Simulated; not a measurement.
# Tl3Lu, a composed functional: a self-consistent calculation at fixed positions

Program: an electronic-structure code (development build), plane waves with its own PAW datasets. The cell is a crystal's, with a point defect. It was generated, and needn't be a real material.

## Input

Lengths are in Å, energies in eV and positions fractional. Keys for the starting density, mixing and convergence are left out.

```yaml
crystal:
  lattice:
    - [4.818142, 0.017593, -0.063212]
    - [0.017593, 4.694862, -0.054805]
    - [-0.063212, -0.054805, 4.64252]
  atoms:
    - { symbol: Tl, position: [0.997028, 0.014896, 0.004682] }
    - { symbol: Lu, position: [0.994644, 0.480032, 0.497672] }
    - { symbol: Tl, position: [0.520482, 0.015848, 0.503955] }
    - { symbol: Tl, position: [0.477437, 0.495246, 0.006928] }
kpoints:
  mp_grid: { grid: [4, 4, 4], shift: [0.0, 0.5, 0.0] }
magnetization:
  spin_polarized: false
scf:
  occupations: { method: fermi_dirac }
  lower_state_search: "off"
hamiltonian:
  pseudopotentials: { kind: paw }
  xc: { exchange: rpbe, correlation: pbe }
basis:
  ecutwfc: 420
```

## Result

- Free energy: -49122.2154 eV per cell, -12280.5538 eV per atom (its zero depends on the PAW datasets)
- Energy extrapolated to zero smearing: -49122.1838 eV per cell
- Valence electrons: 64
- k-points at the start of the run: 32
- Spin: not polarised

Electrons near each atom are the smooth valence density's integral over a sphere (radii in Å: Tl 1.40, Lu 1.40). The spheres may overlap, only waves up to 11 Å⁻¹ are summed, and the values aren't ionic charges.

| Atom | Electrons |
|---|---|
| Tl 1 | 11.35 |
| Lu 2 | 22.75 |
| Tl 3 | 11.34 |
| Tl 4 | 11.33 |

Long-wave Fourier components of the smooth valence density, as its integral over the cell times exp(-iG·r), in electrons:

| h k l | d, Å | Re | Im |
|---|---|---|---|
| 1 0 0 | 4.817 | 11.3 | 0.77 |
| 0 1 0 | 4.694 | -11.0 | -4.80 |
| 0 0 1 | 4.640 | -11.0 | -0.78 |
| 1 0 -1 | 3.387 | -10.3 | -2.21 |
| 1 1 0 | 3.373 | -10.1 | -0.41 |
| 1 -1 0 | 3.350 | -10.4 | 3.64 |
| 0 1 -1 | 3.339 | 10.3 | 1.54 |
| 1 0 1 | 3.298 | -10.4 | -2.87 |
| 0 1 1 | 3.262 | 10.1 | 2.64 |
| 1 1 -1 | 2.776 | 34.8 | 2.14 |
| 1 -1 -1 | 2.719 | 34.3 | 0.08 |
| 1 -1 1 | 2.714 | 34.3 | -0.65 |
| 1 1 1 | 2.684 | 33.5 | 1.39 |
| 2 0 0 | 2.408 | 30.0 | 1.32 |

This state isn't known to be the ground state.
